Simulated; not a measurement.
# Cl2Cu2Hf, PBE: a self-consistent calculation at fixed positions

Program: an electronic-structure code (development build), plane waves with its own PAW datasets. The cell is a crystal's, with a point defect. It was generated, and needn't be a real material.

## Input

Lengths are in Å, energies in eV and positions fractional. Keys for the starting density, mixing and convergence are left out.

```yaml
crystal:
  lattice:
    - [5.944192, 3.42833, -0.005399]
    - [-1.985114, 3.434767, 0.001281]
    - [1.974123, 3.430819, 6.453686]
  atoms:
    - { symbol: Cl, position: [0.054309, 0.371058, 0.2201] }
    - { symbol: Cl, position: [0.566083, 0.853884, 0.24389] }
    - { symbol: Cu, position: [0.337047, 0.689175, 0.615619] }
    - { symbol: Cu, position: [0.842617, 0.176106, 0.647823] }
    - { symbol: Hf, position: [0.487347, 0.472253, 0.005466] }
kpoints:
  mp_grid: { grid: [3, 5, 3], shift: [0.5, 0.0, 0.0] }
magnetization:
  spin_polarized: false
scf:
  occupations: { method: fermi_dirac }
  lower_state_search: "off"
hamiltonian:
  pseudopotentials: { kind: paw }
  xc: pbe
basis:
  ecutwfc: 420
```

## Result

- Free energy: -31128.7710 eV per cell, -6225.7542 eV per atom (its zero depends on the PAW datasets)
- Energy extrapolated to zero smearing: -31128.7064 eV per cell
- Valence electrons: 78
- k-points at the start of the run: 23
- Spin: not polarised

Electrons near each atom are the smooth valence density's integral over a sphere (radii in Å: Cl 1.28, Cu 1.40, Hf 1.40). The spheres may overlap, only waves up to 11 Å⁻¹ are summed, and the values aren't ionic charges.

| Atom | Electrons |
|---|---|
| Cl 1 | 6.13 |
| Cl 2 | 6.16 |
| Cu 3 | 17.98 |
| Cu 4 | 17.94 |
| Hf 5 | 23.45 |

Long-wave Fourier components of the smooth valence density, as its integral over the cell times exp(-iG·r), in electrons:

| h k l | d, Å | Re | Im |
|---|---|---|---|
| 0 0 1 | 6.456 | 0.68 | 13.4 |
| 1 0 0 | 6.063 | -22.1 | -1.72 |
| 1 0 1 | 6.055 | -22.3 | 2.55 |
| 0 1 1 | 3.793 | -17.6 | -3.66 |
| 0 1 0 | 3.792 | -18.3 | -2.50 |
| 1 0 -1 | 3.649 | -16.1 | -1.46 |
| 1 0 2 | 3.643 | -23.6 | -7.30 |
| 1 -1 0 | 3.436 | -1.01 | 31.7 |
| 1 1 1 | 3.433 | -3.81 | 36.2 |
| 2 0 1 | 3.431 | 2.24 | -32.4 |
| 0 0 2 | 3.228 | 7.81 | -32.2 |
| 1 -1 -1 | 3.035 | 39.3 | -7.01 |
| 2 0 0 | 3.032 | 9.84 | 24.2 |
| 1 1 0 | 3.031 | 39.5 | -2.85 |

This state isn't known to be the ground state.
